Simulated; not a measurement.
# AgIn2Te3, a composed functional: a self-consistent calculation at fixed positions

Program: an electronic-structure code (development build), plane waves with its own PAW datasets. The cell is a crystal's, with a point defect. It was generated, and needn't be a real material.

## Input

Lengths are in Å, energies in eV and positions fractional. Keys for the starting density, mixing and convergence are left out.

```yaml
crystal:
  lattice:
    - [3.5e-05, 6.333562, 0.039504]
    - [6.408296, 3.5e-05, 0.040966]
    - [3.163229, 3.127324, -6.219163]
  atoms:
    - { symbol: Ag, position: [0.96117, 0.969918, 0.03583] }
    - { symbol: In, position: [0.567632, 0.479806, 0.971099] }
    - { symbol: In, position: [0.768588, 0.230029, 0.482256] }
    - { symbol: Te, position: [0.350637, 0.372476, 0.692698] }
    - { symbol: Te, position: [0.682363, 0.146447, 0.212301] }
    - { symbol: Te, position: [0.157775, 0.604826, 0.216322] }
kpoints:
  mp_grid: { grid: [3, 3, 3], shift: [0.0, 0.0, 0.5] }
magnetization:
  spin_polarized: false
scf:
  occupations: { method: fermi_dirac }
  lower_state_search: "off"
hamiltonian:
  pseudopotentials: { kind: paw }
  xc:
    exchange: { pbe: { weight: 1.0, kappa: 1.136, mu: 0.1347 } }
    correlation: pbesol
basis:
  ecutwfc: 420
```

## Result

- Free energy: -39348.7604 eV per cell, -6558.1267 eV per atom (its zero depends on the PAW datasets)
- Energy extrapolated to zero smearing: -39348.6987 eV per cell
- Valence electrons: 93
- k-points at the start of the run: 14
- Spin: not polarised

Electrons near each atom are the smooth valence density's integral over a sphere (radii in Å: Ag 1.40, In 1.40, Te 1.40). The spheres may overlap, only waves up to 11 Å⁻¹ are summed, and the values aren't ionic charges.

| Atom | Electrons |
|---|---|
| Ag 1 | 18.16 |
| In 2 | 11.43 |
| In 3 | 11.46 |
| Te 4 | 13.99 |
| Te 5 | 14.43 |
| Te 6 | 14.10 |

Long-wave Fourier components of the smooth valence density, as its integral over the cell times exp(-iG·r), in electrons:

| h k l | d, Å | Re | Im |
|---|---|---|---|
| 0 0 1 | 6.259 | 17.8 | -17.2 |
| 0 1 0 | 5.734 | -4.89 | -21.2 |
| 1 0 0 | 5.680 | 1.47 | 9.17 |
| 0 1 1 | 5.674 | 13.7 | 2.89 |
| 1 0 1 | 5.623 | 20.4 | -12.8 |
| 1 -1 0 | 4.505 | 2.85 | 6.51 |
| 1 1 1 | 4.504 | 28.7 | -6.79 |
| 1 1 0 | 3.688 | 34.4 | 34.9 |
| 1 -1 1 | 3.656 | 26.9 | 24.8 |
| 1 -1 -1 | 3.656 | 15.3 | -34.7 |
| 1 1 2 | 3.625 | 43.1 | -25.6 |
| 0 1 -1 | 3.517 | 1.23 | 21.5 |
| 1 0 -1 | 3.505 | -2.74 | 13.7 |
| 0 1 2 | 3.476 | 10.0 | -2.88 |

This state isn't known to be the ground state.
